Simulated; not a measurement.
# BaY2MnO5, PBE: a self-consistent calculation at fixed positions

Program: an electronic-structure code (development build), plane waves with its own PAW datasets. The cell is a known structure type with other elements put in, at an estimated volume. It was generated, and needn't be a real material.

## Input

Lengths are in Å, energies in eV and positions fractional. Keys for the starting density, mixing and convergence are left out.

```yaml
crystal:
  lattice:
    - [0.0, 5.75213291, 0.0]
    - [3.7552111, 0.0, 0.0]
    - [1.87760555, 2.87606645, -5.65278671]
  atoms:
    - { symbol: Ba, position: [0.5, 0.0, 0.0] }
    - { symbol: "Y", position: [0.2027, 0.2027, 0.5946] }
    - { symbol: "Y", position: [0.7973, 0.7973, 0.4054] }
    - { symbol: Mn, position: [0.0, 0.5, 0.0], spin: 4.5 }
    - { symbol: O, position: [0.3895, 0.6487, 0.7026] }
    - { symbol: O, position: [0.9079, 0.6487, 0.7026] }
    - { symbol: O, position: [0.6105, 0.3513, 0.2974] }
    - { symbol: O, position: [0.0921, 0.3513, 0.2974] }
    - { symbol: O, position: [0.0, 0.0, 0.0] }
kpoints:
  mp_grid: { grid: [4, 5, 3], shift: [0.0, 0.5, 0.0] }
magnetization:
  spin_polarized: true
scf:
  occupations: { method: fermi_dirac }
hamiltonian:
  pseudopotentials: { kind: paw }
  xc: pbe
basis:
  ecutwfc: 420
```

## Result

- Free energy: -20395.5885 eV per cell, -2266.1765 eV per atom (its zero depends on the PAW datasets)
- Energy extrapolated to zero smearing: -20395.5561 eV per cell
- Valence electrons: 77
- k-points at the start of the run: 31
- Spin: collinear
- Total spin moment of the cell: about 3.9 μB

Electrons near each atom are the smooth valence density's integral over a sphere (radii in Å: Ba 1.40, Y 1.40, Mn 1.40, O 0.95). The spheres may overlap, only waves up to 11 Å⁻¹ are summed, and the values aren't ionic charges. The spin moments are the program's own, from other spheres that don't overlap.

| Atom | Electrons | Spin moment, μB |
|---|---|---|
| Ba 1 | 7.40 | -0.01 |
| Y 2 | 9.09 | -0.01 |
| Y 3 | 9.09 | -0.01 |
| Mn 4 | 15.11 | 3.11 |
| O 5 | 5.68 | 0.04 |
| O 6 | 5.68 | 0.04 |
| O 7 | 5.68 | 0.04 |
| O 8 | 5.68 | 0.04 |
| O 9 | 5.84 | 0.07 |

Long-wave Fourier components of the smooth valence density, as its integral over the cell times exp(-iG·r), in electrons:

| h k l | d, Å | Re | Im |
|---|---|---|---|
| 0 0 1 | 5.653 | 5.16 | 0.00 |
| 1 0 0 | 5.127 | 17.4 | 0.00 |
| 1 0 1 | 5.127 | 17.4 | 0.00 |
| 0 1 0 | 3.564 | -10.1 | 0.00 |
| 0 1 1 | 3.564 | -10.1 | 0.00 |
| 1 0 2 | 3.152 | 1.81 | 0.00 |
| 1 0 -1 | 3.152 | 1.81 | 0.00 |
| 1 1 1 | 3.144 | 0.46 | 0.00 |
| 1 -1 0 | 3.144 | 0.46 | 0.00 |
| 2 0 1 | 2.876 | 10.1 | 0.00 |
| 0 0 2 | 2.826 | 6.59 | 0.00 |
| 1 1 0 | 2.748 | -16.1 | 0.00 |
| 1 1 2 | 2.748 | -16.1 | 0.00 |
| 1 -1 1 | 2.748 | -16.1 | 0.00 |

This state isn't known to be the ground state.
